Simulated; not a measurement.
# Br8Pa2, PBE: a self-consistent calculation at fixed positions

Program: an electronic-structure code (development build), plane waves with its own PAW datasets. The cell is strained, with displaced atoms. It was generated, and needn't be a real material.

## Input

Lengths are in Å, energies in eV and positions fractional. Keys for the starting density, mixing and convergence are left out.

```yaml
crystal:
  lattice:
    - [-4.423866, 4.43708, 4.002949]
    - [4.316073, -4.418738, 3.86307]
    - [4.438904, 4.433776, -3.982608]
  atoms:
    - { symbol: Br, position: [0.311777, 0.793272, 0.540505] }
    - { symbol: Br, position: [0.782428, 0.751305, 0.44021] }
    - { symbol: Br, position: [0.769205, 0.840277, 0.981577] }
    - { symbol: Br, position: [0.803117, 0.354891, 0.044178] }
    - { symbol: Br, position: [0.651664, 0.181578, 0.442247] }
    - { symbol: Br, position: [0.183538, 0.646975, 0.922465] }
    - { symbol: Br, position: [0.247293, 0.18615, 0.078014] }
    - { symbol: Br, position: [0.169137, 0.267255, 0.552038] }
    - { symbol: Pa, position: [0.131867, 0.888409, 0.2486] }
    - { symbol: Pa, position: [0.882996, 0.140041, 0.768657] }
kpoints:
  mp_grid: { grid: [3, 3, 3], shift: [0.5, 0.5, 0.5] }
magnetization:
  spin_polarized: false
scf:
  occupations: { method: fermi_dirac }
  lower_state_search: "off"
hamiltonian:
  pseudopotentials: { kind: paw }
  xc: pbe
basis:
  ecutwfc: 420
```

## Result

- Free energy: -49574.1617 eV per cell, -4957.4162 eV per atom (its zero depends on the PAW datasets)
- Energy extrapolated to zero smearing: -49573.8681 eV per cell
- Valence electrons: 82
- k-points at the start of the run: 14
- Spin: not polarised

Electrons near each atom are the smooth valence density's integral over a sphere (radii in Å: Br 1.40, Pa 1.40). The spheres may overlap, only waves up to 11 Å⁻¹ are summed, and the values aren't ionic charges.

| Atom | Electrons |
|---|---|
| Br 1 | 6.16 |
| Br 2 | 6.13 |
| Br 3 | 6.20 |
| Br 4 | 6.22 |
| Br 5 | 6.16 |
| Br 6 | 6.15 |
| Br 7 | 6.20 |
| Br 8 | 6.14 |
| Pa 9 | 9.76 |
| Pa 10 | 9.76 |

Long-wave Fourier components of the smooth valence density, as its integral over the cell times exp(-iG·r), in electrons:

| h k l | d, Å | Re | Im |
|---|---|---|---|
| 0 0 1 | 6.241 | 0.80 | -1.84 |
| 1 -1 0 | 6.219 | -1.54 | 1.59 |
| 1 0 -1 | 5.931 | 13.2 | -0.17 |
| 1 0 0 | 5.898 | 16.9 | -0.52 |
| 0 1 -1 | 5.871 | -11.5 | 1.90 |
| 0 1 0 | 5.772 | 14.8 | -1.20 |
| 1 -1 1 | 4.435 | -18.3 | -3.75 |
| 1 -1 -1 | 4.376 | 19.2 | 2.48 |
| 1 1 -1 | 3.932 | 1.49 | -1.33 |
| 2 -1 0 | 3.554 | -2.60 | 2.55 |
| 0 1 -2 | 3.550 | 0.15 | 1.20 |
| 1 0 -2 | 3.548 | 1.56 | 2.20 |
| 2 -1 -1 | 3.546 | 0.93 | -2.13 |
| 1 0 1 | 3.527 | 0.68 | 2.82 |

This state isn't known to be the ground state.
